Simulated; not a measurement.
# Tb2O6Sb2, r2SCAN: a self-consistent calculation at fixed positions

Program: an electronic-structure code (development build), plane waves with its own PAW datasets. The cell is a known structure type with other elements put in, at an estimated volume. It was generated, and needn't be a real material.

## Input

Lengths are in Å, energies in eV and positions fractional. Keys for the starting density, mixing and convergence are left out.

```yaml
crystal:
  lattice:
    - [-2.88689645, 4.07347015, 2.91380916]
    - [5.77379291, 0.0, 0.0]
    - [2.88689645, 4.07347015, -2.91380916]
  atoms:
    - { symbol: Tb, position: [0.2467, 0.9967, 0.2533] }
    - { symbol: Tb, position: [0.7533, 0.0033, 0.7467] }
    - { symbol: O, position: [0.2187, 0.5, 0.7187] }
    - { symbol: O, position: [0.7813, 0.0, 0.2813] }
    - { symbol: O, position: [0.7813, 0.5, 0.2813] }
    - { symbol: O, position: [0.2187, 0.0, 0.7187] }
    - { symbol: O, position: [0.6953, 0.4453, 0.8047] }
    - { symbol: O, position: [0.3047, 0.5547, 0.1953] }
    - { symbol: Sb, position: [0.5, 0.5, 0.5] }
    - { symbol: Sb, position: [0.0, 0.5, 0.0] }
kpoints:
  mp_grid: { grid: [4, 5, 4], shift: [0.5, 0.5, 0.5] }
magnetization:
  spin_polarized: false
scf:
  occupations: { method: cold, width: 0.0954 }
hamiltonian:
  pseudopotentials: { kind: paw }
  xc: r2scan
basis:
  ecutwfc: 500
```

## Result

- Free energy: -36316.0216 eV per cell, -3631.6022 eV per atom (its zero depends on the PAW datasets)
- Energy extrapolated to zero smearing: -36315.9885 eV per cell
- Valence electrons: 104
- k-points at the start of the run: 40 (the crystal's symmetry wasn't imposed)
- Spin: not polarised

Electrons near each atom are the smooth valence density's integral over a sphere (radii in Å: Tb 1.40, O 0.95, Sb 1.40). The spheres may overlap, only waves up to 11 Å⁻¹ are summed, and the values aren't ionic charges.

| Atom | Electrons |
|---|---|
| Tb 1 | 16.70 |
| Tb 2 | 16.70 |
| O 3 | 5.76 |
| O 4 | 5.76 |
| O 5 | 5.76 |
| O 6 | 5.76 |
| O 7 | 5.77 |
| O 8 | 5.77 |
| Sb 9 | 13.65 |
| Sb 10 | 13.65 |

Long-wave Fourier components of the smooth valence density, as its integral over the cell times exp(-iG·r), in electrons:

| h k l | d, Å | Re | Im |
|---|---|---|---|
| 0 0 1 | 4.740 | -1.22 | 0.00 |
| 1 0 0 | 4.740 | 1.22 | 0.00 |
| 0 1 0 | 4.102 | -3.33 | 0.00 |
| 1 -1 -1 | 4.102 | -3.32 | 0.00 |
| 1 0 1 | 4.074 | 2.26 | 0.00 |
| 1 0 -1 | 2.914 | 29.0 | 0.00 |
| 1 1 1 | 2.890 | -31.5 | 0.00 |
| 1 -1 1 | 2.890 | -31.5 | 0.00 |
| 0 1 2 | 2.890 | -31.5 | 0.00 |
| 2 -1 0 | 2.890 | -31.5 | 0.00 |
| 1 -2 -1 | 2.887 | 30.9 | 0.00 |
| 0 1 -1 | 2.478 | -5.83 | 0.00 |
| 1 1 0 | 2.478 | 5.83 | 0.00 |
| 1 -1 -2 | 2.478 | -5.84 | 0.00 |

This state isn't known to be the ground state.
